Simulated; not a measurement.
# YAu2Si2, PBE with spin-orbit coupling: a self-consistent calculation at fixed positions

Program: an electronic-structure code (development build), plane waves with its own PAW datasets. The cell is a known structure type with other elements put in, then strained and with its atoms displaced. It was generated, and needn't be a real material.

## Input

Lengths are in Å, energies in eV and positions fractional. Keys for the starting density, mixing and convergence are left out.

```yaml
crystal:
  lattice:
    - [-0.052799, 4.463137, 0.058519]
    - [4.495198, -0.052799, -0.012442]
    - [2.235629, 2.137303, -5.12186]
  atoms:
    - { symbol: "Y", position: [0.992915, 0.990875, 0.001553] }
    - { symbol: Au, position: [0.738181, 0.238756, 0.506181] }
    - { symbol: Au, position: [0.261294, 0.736131, 0.489012] }
    - { symbol: Si, position: [0.369373, 0.365902, 0.2692] }
    - { symbol: Si, position: [0.634554, 0.664018, 0.714512] }
kpoints:
  mp_grid: { grid: [4, 5, 4], shift: [0.5, 0.5, 0.5] }
magnetization:
  noncollinear: true
  spin_orbit: true
scf:
  occupations: { method: fermi_dirac }
hamiltonian:
  pseudopotentials: { kind: paw_fr }
  xc: pbe
basis:
  ecutwfc: 420
```

## Result

- Free energy: -31496.5888 eV per cell, -6299.3178 eV per atom (its zero depends on the PAW datasets)
- Energy extrapolated to zero smearing: -31496.5579 eV per cell
- Valence electrons: 57
- k-points at the start of the run: 40
- Spin: spinor wavefunctions, with every site's spin moment under 0.01 μB

Electrons near each atom are the smooth valence density's integral over a sphere (radii in Å: Y 1.40, Au 1.40, Si 1.40). The spheres may overlap, only waves up to 11 Å⁻¹ are summed, and the values aren't ionic charges.

| Atom | Electrons |
|---|---|
| Y 1 | 8.67 |
| Au 2 | 18.06 |
| Au 3 | 18.04 |
| Si 4 | 3.39 |
| Si 5 | 3.47 |

Long-wave Fourier components of the smooth valence density, as its integral over the cell times exp(-iG·r), in electrons:

| h k l | d, Å | Re | Im |
|---|---|---|---|
| 0 0 1 | 5.144 | -24.5 | -0.60 |
| 1 0 0 | 4.133 | 2.12 | 0.35 |
| 0 1 1 | 4.126 | 5.95 | 0.62 |
| 0 1 0 | 4.111 | 4.33 | 0.61 |
| 1 0 1 | 4.054 | 4.97 | 0.15 |
| 1 -1 0 | 3.204 | -16.6 | 2.06 |
| 1 1 1 | 3.130 | -16.5 | -1.98 |
| 1 0 -1 | 2.754 | 8.68 | 0.13 |
| 1 -1 -1 | 2.747 | 25.7 | -2.01 |
| 0 1 2 | 2.733 | 3.38 | -0.08 |
| 0 1 -1 | 2.719 | 4.87 | 0.06 |
| 1 -1 1 | 2.692 | 25.1 | -1.49 |
| 1 1 0 | 2.691 | 25.1 | 2.20 |
| 1 0 2 | 2.685 | 6.43 | 0.25 |

This state isn't known to be the ground state.
